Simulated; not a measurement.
# Hg2C4N4, a composed functional: a self-consistent calculation at fixed positions

Program: an electronic-structure code (development build), plane waves with its own PAW datasets. The cell is a known structure type with other elements put in, at an estimated volume. It was generated, and needn't be a real material.

## Input

Lengths are in Å, energies in eV and positions fractional. Keys for the starting density, mixing and convergence are left out.

```yaml
crystal:
  lattice:
    - [6.445629, 0.0, 0.0]
    - [0.0, 6.445629, 0.0]
    - [0.0, 0.0, 6.445629]
  atoms:
    - { symbol: Hg, position: [0.5, 0.5, 0.5] }
    - { symbol: C, position: [0.1923, 0.1923, 0.1923] }
    - { symbol: C, position: [0.1923, 0.8077, 0.8077] }
    - { symbol: C, position: [0.8077, 0.8077, 0.1923] }
    - { symbol: C, position: [0.8077, 0.1923, 0.8077] }
    - { symbol: Hg, position: [0.0, 0.0, 0.0] }
    - { symbol: "N", position: [0.2988, 0.2988, 0.2988] }
    - { symbol: "N", position: [0.2988, 0.7012, 0.7012] }
    - { symbol: "N", position: [0.7012, 0.7012, 0.2988] }
    - { symbol: "N", position: [0.7012, 0.2988, 0.7012] }
kpoints:
  mp_grid: { grid: [2, 2, 2], shift: [0, 0, 0] }
magnetization:
  spin_polarized: false
scf:
  occupations: { method: fermi_dirac, width: 0.0403 }
hamiltonian:
  pseudopotentials: { kind: paw }
  xc:
    exchange: pbe
    correlation: pbe
    exx: { coeff: 0.423, omega: 0.189 }
basis:
  ecutwfc: 420
```

## Result

The hybrid ran on the mesh above. Its free energy and density were then corrected to a 3×3×3 mesh, by adding the change that a PBE run showed between the two meshes.

- Free energy: -30169.8529 eV per cell, -3016.9853 eV per atom (its zero depends on the PAW datasets)
- Valence electrons: 76
- k-points at the start of the run: 4
- Spin: not polarised

Electrons near each atom are the smooth valence density's integral over a sphere (radii in Å: Hg 1.40, C 1.06, N 1.02). The spheres may overlap, only waves up to 11 Å⁻¹ are summed, and the values aren't ionic charges.

| Atom | Electrons |
|---|---|
| Hg 1 | 18.45 |
| C 2 | 4.46 |
| C 3 | 4.46 |
| C 4 | 4.46 |
| C 5 | 4.46 |
| Hg 6 | 18.90 |
| N 7 | 5.27 |
| N 8 | 5.27 |
| N 9 | 5.27 |
| N 10 | 5.27 |

Long-wave Fourier components of the smooth valence density, as the integral over the cell of the density times exp(-iG·r), in electrons:

| h k l | d, Å | Re | Im |
|---|---|---|---|
| 0 0 1 | 6.446 | -0.51 | 0.00 |
| 0 1 0 | 6.446 | -0.51 | 0.00 |
| 1 0 0 | 6.446 | -0.51 | 0.00 |
| 0 1 1 | 4.558 | 34.9 | 0.00 |
| 0 1 -1 | 4.558 | 34.9 | 0.00 |
| 1 0 1 | 4.558 | 34.9 | 0.00 |
| 1 0 -1 | 4.558 | 34.9 | 0.00 |
| 1 1 0 | 4.558 | 34.9 | 0.00 |
| 1 -1 0 | 4.558 | 34.9 | 0.00 |
| 1 1 1 | 3.721 | 0.20 | 22.4 |
| 1 1 -1 | 3.721 | 0.20 | -22.4 |
| 1 -1 1 | 3.721 | 0.20 | -22.4 |
| 1 -1 -1 | 3.721 | 0.20 | 22.4 |
| 0 0 2 | 3.223 | 7.70 | 0.00 |

This state isn't known to be the ground state.
